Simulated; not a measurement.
# Mn4Ir4, r2SCAN: a self-consistent calculation at fixed positions

Program: an electronic-structure code (development build), plane waves with its own PAW datasets. The cell is a known structure type with other elements put in, at an estimated volume. It was generated, and needn't be a real material.

## Input

Lengths are in Å, energies in eV and positions fractional. Keys for the starting density, mixing and convergence are left out.

```yaml
crystal:
  lattice:
    - [4.443494, 0.0, 0.0]
    - [0.0, 4.443494, 0.0]
    - [0.0, 0.0, 4.443494]
  atoms:
    - { symbol: Mn, position: [0.138, 0.138, 0.138] }
    - { symbol: Mn, position: [0.362, 0.862, 0.638] }
    - { symbol: Mn, position: [0.638, 0.362, 0.862] }
    - { symbol: Mn, position: [0.862, 0.638, 0.362] }
    - { symbol: Ir, position: [0.846, 0.846, 0.846] }
    - { symbol: Ir, position: [0.654, 0.154, 0.346] }
    - { symbol: Ir, position: [0.346, 0.654, 0.154] }
    - { symbol: Ir, position: [0.154, 0.346, 0.654] }
kpoints:
  mp_grid: { grid: [4, 4, 4], shift: [0.0, 0.0, 0.0] }
magnetization:
  spin_polarized: false
scf:
  occupations: { method: cold, width: 0.0124 }
  lower_state_search: "off"
hamiltonian:
  pseudopotentials: { kind: paw }
  xc: r2scan
basis:
  ecutwfc: 500
```

## Result

- Free energy: -63405.1079 eV per cell, -7925.6385 eV per atom (its zero depends on the PAW datasets)
- Energy extrapolated to zero smearing: -63405.1077 eV per cell
- Valence electrons: 128
- k-points at the start of the run: 11
- Spin: not polarised

Electrons near each atom are the smooth valence density's integral over a sphere (radii in Å: Mn 1.40, Ir 1.40). The spheres may overlap, only waves up to 11 Å⁻¹ are summed, and the values aren't ionic charges.

| Atom | Electrons |
|---|---|
| Mn 1 | 16.06 |
| Mn 2 | 16.06 |
| Mn 3 | 16.06 |
| Mn 4 | 16.06 |
| Ir 5 | 16.86 |
| Ir 6 | 16.86 |
| Ir 7 | 16.86 |
| Ir 8 | 16.86 |

Long-wave Fourier components of the smooth valence density, as its integral over the cell times exp(-iG·r), in electrons:

| h k l | d, Å | Re | Im |
|---|---|---|---|
| 0 1 1 | 3.142 | 0.00 | -1.82 |
| 0 1 -1 | 3.142 | 0.00 | -1.82 |
| 1 0 1 | 3.142 | 0.00 | -1.82 |
| 1 0 -1 | 3.142 | 0.00 | 1.82 |
| 1 1 0 | 3.142 | 0.00 | -1.82 |
| 1 -1 0 | 3.142 | 0.00 | -1.82 |
| 1 1 1 | 2.566 | 16.3 | -2.10 |
| 1 1 -1 | 2.566 | 16.3 | 2.10 |
| 1 -1 1 | 2.566 | 16.3 | 2.10 |
| 1 -1 -1 | 2.566 | 16.3 | -2.10 |
| 0 0 2 | 2.222 | -15.1 | 0.00 |
| 0 2 0 | 2.222 | -15.1 | 0.00 |
| 2 0 0 | 2.222 | -15.1 | 0.00 |
| 0 1 2 | 1.987 | 0.00 | -7.03 |

This state isn't known to be the ground state.
